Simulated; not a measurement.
# Th2Pd4Ge4, PBE: a self-consistent calculation at fixed positions

Program: an electronic-structure code (development build), plane waves with its own PAW datasets. The cell is strained, with displaced atoms. It was generated, and needn't be a real material.

## Input

Lengths are in Å, energies in eV and positions fractional. Keys for the starting density, mixing and convergence are left out.

```yaml
crystal:
  lattice:
    - [-2.16372, 6.453623, 5.115047]
    - [4.347124, 0.003136, 0.004368]
    - [2.169993, 2.170929, -5.137529]
  atoms:
    - { symbol: Th, position: [0.992023, 0.97025, 0.957912] }
    - { symbol: Th, position: [0.526181, 0.903914, 0.537879] }
    - { symbol: Pd, position: [0.400953, 0.240047, 0.9278] }
    - { symbol: Pd, position: [0.904104, 0.258928, 0.46396] }
    - { symbol: Pd, position: [0.129573, 0.813498, 0.584458] }
    - { symbol: Pd, position: [0.615106, 0.769548, 0.091236] }
    - { symbol: Ge, position: [0.161155, 0.301844, 0.491152] }
    - { symbol: Ge, position: [0.69743, 0.306554, 0.954145] }
    - { symbol: Ge, position: [0.311922, 0.681929, 0.085875] }
    - { symbol: Ge, position: [0.816039, 0.691004, 0.569062] }
kpoints:
  mp_grid: { grid: [3, 5, 4], shift: [0.5, 0.5, 0.0] }
magnetization:
  spin_polarized: false
scf:
  occupations: { method: fermi_dirac }
  lower_state_search: "off"
hamiltonian:
  pseudopotentials: { kind: paw }
  xc: pbe
basis:
  ecutwfc: 420
```

## Result

- Free energy: -71540.6099 eV per cell, -7154.0610 eV per atom (its zero depends on the PAW datasets)
- Energy extrapolated to zero smearing: -71540.5275 eV per cell
- Valence electrons: 152
- k-points at the start of the run: 31
- Spin: not polarised

Electrons near each atom are the smooth valence density's integral over a sphere (radii in Å: Th 1.40, Pd 1.40, Ge 1.40). The spheres may overlap, only waves up to 11 Å⁻¹ are summed, and the values aren't ionic charges.

| Atom | Electrons |
|---|---|
| Th 1 | 8.59 |
| Th 2 | 8.52 |
| Pd 3 | 17.53 |
| Pd 4 | 17.91 |
| Pd 5 | 17.90 |
| Pd 6 | 17.63 |
| Ge 7 | 14.29 |
| Ge 8 | 13.41 |
| Ge 9 | 13.19 |
| Ge 10 | 13.48 |

Long-wave Fourier components of the smooth valence density, as its integral over the cell times exp(-iG·r), in electrons:

| h k l | d, Å | Re | Im |
|---|---|---|---|
| 1 0 0 | 7.937 | 2.24 | 1.92 |
| 0 0 1 | 5.375 | -2.61 | 8.50 |
| 1 0 -1 | 5.134 | -48.2 | -4.13 |
| 0 1 0 | 4.006 | 2.14 | 3.08 |
| 1 -1 -1 | 4.000 | -22.2 | -9.86 |
| 1 0 1 | 3.983 | -41.9 | 8.14 |
| 2 0 0 | 3.969 | -7.09 | -3.67 |
| 0 1 1 | 3.817 | 4.72 | 3.90 |
| 1 -1 0 | 3.815 | 1.47 | 2.95 |
| 2 0 -1 | 3.701 | -0.86 | 3.54 |
| 1 1 0 | 3.377 | 1.53 | -7.71 |
| 2 -1 -1 | 3.369 | -1.27 | -0.34 |
| 1 1 1 | 3.064 | 0.89 | 12.6 |
| 2 -1 0 | 3.059 | -2.50 | -1.59 |

This state isn't known to be the ground state.
